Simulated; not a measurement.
# ErC2O2, r2SCAN: a self-consistent calculation at fixed positions

Program: an electronic-structure code (development build), plane waves with its own PAW datasets. The system is an isolated atom, molecule or cluster in a periodic box.

## Input

Lengths are in Å, energies in eV and positions fractional. Keys for the starting density, mixing and convergence are left out.

```yaml
crystal:
  lattice:
    - [17.676175, 0.0, 0.0]
    - [0.0, 17.676175, 0.0]
    - [0.0, 0.0, 17.676175]
  atoms:
    - { symbol: Er, position: [0.5, 0.5, 0.5], spin: 3 }
    - { symbol: C, position: [0.5, 0.5, 0.647970765] }
    - { symbol: O, position: [0.5, 0.5, 0.713030088] }
    - { symbol: C, position: [0.5, 0.5, 0.352029235] }
    - { symbol: O, position: [0.5, 0.5, 0.286969912] }
kpoints:
  mp_grid: { grid: [1, 1, 1], shift: [0.0, 0.0, 0.0] }
magnetization:
  spin_polarized: true
scf:
  occupations: { method: fermi_dirac }
hamiltonian:
  pseudopotentials: { kind: paw }
  xc: r2scan
basis:
  ecutwfc: 500
```

## Result

- Free energy: -13733.7795 eV per cell, -2746.7559 eV per atom (its zero depends on the PAW datasets)
- Energy extrapolated to zero smearing: -13733.7148 eV per cell
- Valence electrons: 42
- k-points at the start of the run: 1 (the crystal's symmetry wasn't imposed)
- Spin: collinear
- Total spin moment of the cell: about 2.2 μB

Electrons near each atom are the smooth valence density's integral over a sphere (radii in Å: Er 1.40, C 1.06, O 0.95). The spheres may overlap, only waves up to 11 Å⁻¹ are summed, and the values aren't ionic charges. The spin moments are the program's own, from other spheres that don't overlap.

| Atom | Electrons | Spin moment, μB |
|---|---|---|
| Er 1 | 19.81 | 2.48 |
| C 2 | 4.73 | -0.04 |
| O 3 | 5.99 | -0.06 |
| C 4 | 4.73 | -0.04 |
| O 5 | 5.99 | -0.06 |

Long-wave Fourier components of the smooth valence density, as its integral over the cell times exp(-iG·r), in electrons:

| h k l | d, Å | Re | Im |
|---|---|---|---|
| 0 0 1 | 17.676 | -28.9 | 0.00 |
| 0 1 0 | 17.676 | -41.4 | 0.00 |
| 1 0 0 | 17.676 | -41.4 | 0.00 |
| 0 1 1 | 12.499 | 28.4 | 0.00 |
| 0 1 -1 | 12.499 | 28.4 | 0.00 |
| 1 0 1 | 12.499 | 28.4 | 0.00 |
| 1 0 -1 | 12.499 | 28.4 | 0.00 |
| 1 1 0 | 12.499 | 40.8 | 0.00 |
| 1 -1 0 | 12.499 | 40.8 | 0.00 |
| 1 1 1 | 10.205 | -28.0 | 0.00 |
| 1 1 -1 | 10.205 | -28.0 | 0.00 |
| 1 -1 1 | 10.205 | -28.0 | 0.00 |
| 1 -1 -1 | 10.205 | -28.0 | 0.00 |
| 0 0 2 | 8.838 | 7.83 | 0.00 |

A later search on this cell and these settings reached a state 36 meV per atom lower, so the state above isn't the ground state.
